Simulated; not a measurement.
# Rh4Sb4Se4, r2SCAN: a self-consistent calculation at fixed positions

Program: an electronic-structure code (development build), plane waves with its own PAW datasets. The cell is a known structure type with other elements put in, at an estimated volume. It was generated, and needn't be a real material.

## Input

Lengths are in Å, energies in eV and positions fractional. Keys for the starting density, mixing and convergence are left out.

```yaml
crystal:
  lattice:
    - [6.361345, 0.0, 0.0]
    - [0.0, 6.361345, 0.0]
    - [0.0, 0.0, 6.361345]
  atoms:
    - { symbol: Rh, position: [0.2539, 0.7461, 0.2461] }
    - { symbol: Rh, position: [0.2461, 0.2539, 0.7461] }
    - { symbol: Rh, position: [0.7539, 0.7539, 0.7539] }
    - { symbol: Rh, position: [0.7461, 0.2461, 0.2539] }
    - { symbol: Sb, position: [0.12677, 0.12677, 0.12677] }
    - { symbol: Sb, position: [0.37323, 0.87323, 0.62677] }
    - { symbol: Sb, position: [0.62677, 0.37323, 0.87323] }
    - { symbol: Sb, position: [0.87323, 0.62677, 0.37323] }
    - { symbol: Se, position: [0.63232, 0.86768, 0.13232] }
    - { symbol: Se, position: [0.86768, 0.13232, 0.63232] }
    - { symbol: Se, position: [0.13232, 0.63232, 0.86768] }
    - { symbol: Se, position: [0.36768, 0.36768, 0.36768] }
kpoints:
  mp_grid: { grid: [3, 3, 3], shift: [0.5, 0.5, 0.5] }
magnetization:
  spin_polarized: false
scf:
  occupations: { method: fermi_dirac }
  lower_state_search: "off"
hamiltonian:
  pseudopotentials: { kind: paw }
  xc: r2scan
basis:
  ecutwfc: 500
```

## Result

- Free energy: -73577.3717 eV per cell, -6131.4476 eV per atom (its zero depends on the PAW datasets)
- Energy extrapolated to zero smearing: -73577.3692 eV per cell
- Valence electrons: 192
- k-points at the start of the run: 4
- Spin: not polarised

Electrons near each atom are the smooth valence density's integral over a sphere (radii in Å: Rh 1.40, Sb 1.40, Se 1.40). The spheres may overlap, only waves up to 11 Å⁻¹ are summed, and the values aren't ionic charges.

| Atom | Electrons |
|---|---|
| Rh 1 | 16.29 |
| Rh 2 | 16.29 |
| Rh 3 | 16.29 |
| Rh 4 | 16.29 |
| Sb 5 | 13.07 |
| Sb 6 | 13.07 |
| Sb 7 | 13.07 |
| Sb 8 | 13.07 |
| Se 9 | 15.03 |
| Se 10 | 15.03 |
| Se 11 | 15.03 |
| Se 12 | 15.03 |

Long-wave Fourier components of the smooth valence density, as its integral over the cell times exp(-iG·r), in electrons:

| h k l | d, Å | Re | Im |
|---|---|---|---|
| 0 1 1 | 4.498 | 0.00 | 4.66 |
| 0 1 -1 | 4.498 | 0.00 | 4.66 |
| 1 0 1 | 4.498 | 0.00 | 4.66 |
| 1 0 -1 | 4.498 | 0.00 | -4.66 |
| 1 1 0 | 4.498 | 0.00 | 4.66 |
| 1 -1 0 | 4.498 | 0.00 | 4.66 |
| 1 1 1 | 3.673 | -0.95 | -15.0 |
| 1 1 -1 | 3.673 | -0.95 | 15.0 |
| 1 -1 1 | 3.673 | -0.95 | 15.0 |
| 1 -1 -1 | 3.673 | -0.95 | -15.0 |
| 0 0 2 | 3.181 | -49.9 | 0.00 |
| 0 2 0 | 3.181 | -49.9 | 0.00 |
| 2 0 0 | 3.181 | -49.9 | 0.00 |
| 0 1 2 | 2.845 | 0.00 | -51.6 |

This state isn't known to be the ground state.
